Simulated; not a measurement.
# VF4, a composed functional: a self-consistent calculation at fixed positions

Program: an electronic-structure code (development build), plane waves with its own PAW datasets. The cell is a known structure type with other elements put in, at an estimated volume. It was generated, and needn't be a real material.

## Input

Lengths are in Å, energies in eV and positions fractional. Keys for the starting density, mixing and convergence are left out.

```yaml
crystal:
  lattice:
    - [0.0, 3.998147, 0.0]
    - [3.998147, 0.0, 0.0]
    - [1.999073, 1.999073, -3.978535]
  atoms:
    - { symbol: V, position: [0.0, 0.0, 0.0], spin: 2.0 }
    - { symbol: F, position: [0.5, 0.0, 0.0] }
    - { symbol: F, position: [0.0, 0.5, 0.0] }
    - { symbol: F, position: [0.2277, 0.2277, 0.5446] }
    - { symbol: F, position: [0.7723, 0.7723, 0.4554] }
kpoints:
  mp_grid: { grid: [5, 5, 5], shift: [0, 0, 0] }
magnetization:
  spin_polarized: true
scf:
  occupations: { method: fermi_dirac }
hamiltonian:
  pseudopotentials: { kind: paw }
  xc:
    exchange: pbe
    correlation: pbe
    exx: { coeff: 0.277, omega: 0.24 }
basis:
  ecutwfc: 420
```

## Result

- Free energy: -6146.5201 eV per cell, -1229.3040 eV per atom (its zero depends on the PAW datasets)
- Energy extrapolated to zero smearing: -6146.5201 eV per cell
- Valence electrons: 41
- k-points at the start of the run: 18
- Spin: collinear
- Total spin moment of the cell: about 1.0 μB

Electrons near each atom are the smooth valence density's integral over a sphere (radii in Å: V 1.40, F 0.96). The spheres may overlap, only waves up to 11 Å⁻¹ are summed, and the values aren't ionic charges. The spin moments are the program's own, from other spheres that don't overlap.

| Atom | Electrons | Spin moment, μB |
|---|---|---|
| V 1 | 12.81 | 0.82 |
| F 2 | 6.75 | 0.02 |
| F 3 | 6.75 | 0.02 |
| F 4 | 6.69 | -0.05 |
| F 5 | 6.69 | -0.05 |

Long-wave Fourier components of the smooth valence density, as its integral over the cell times exp(-iG·r), in electrons:

| h k l | d, Å | Re | Im |
|---|---|---|---|
| 0 0 1 | 3.978 | 9.80 | 0.00 |
| 0 1 0 | 3.572 | 10.5 | 0.00 |
| 0 1 1 | 3.572 | 10.5 | 0.00 |
| 1 0 0 | 3.572 | 10.5 | 0.00 |
| 1 0 1 | 3.572 | 10.5 | 0.00 |
| 1 -1 0 | 2.827 | 7.58 | 0.00 |
| 1 1 1 | 2.827 | 7.58 | 0.00 |
| 1 1 2 | 2.304 | -11.4 | 0.00 |
| 1 -1 1 | 2.304 | -11.4 | 0.00 |
| 1 -1 -1 | 2.304 | -11.4 | 0.00 |
| 1 1 0 | 2.304 | -11.4 | 0.00 |
| 0 1 2 | 2.210 | 2.54 | 0.00 |
| 0 1 -1 | 2.210 | 2.54 | 0.00 |
| 1 0 2 | 2.210 | 2.54 | 0.00 |

This state isn't known to be the ground state.
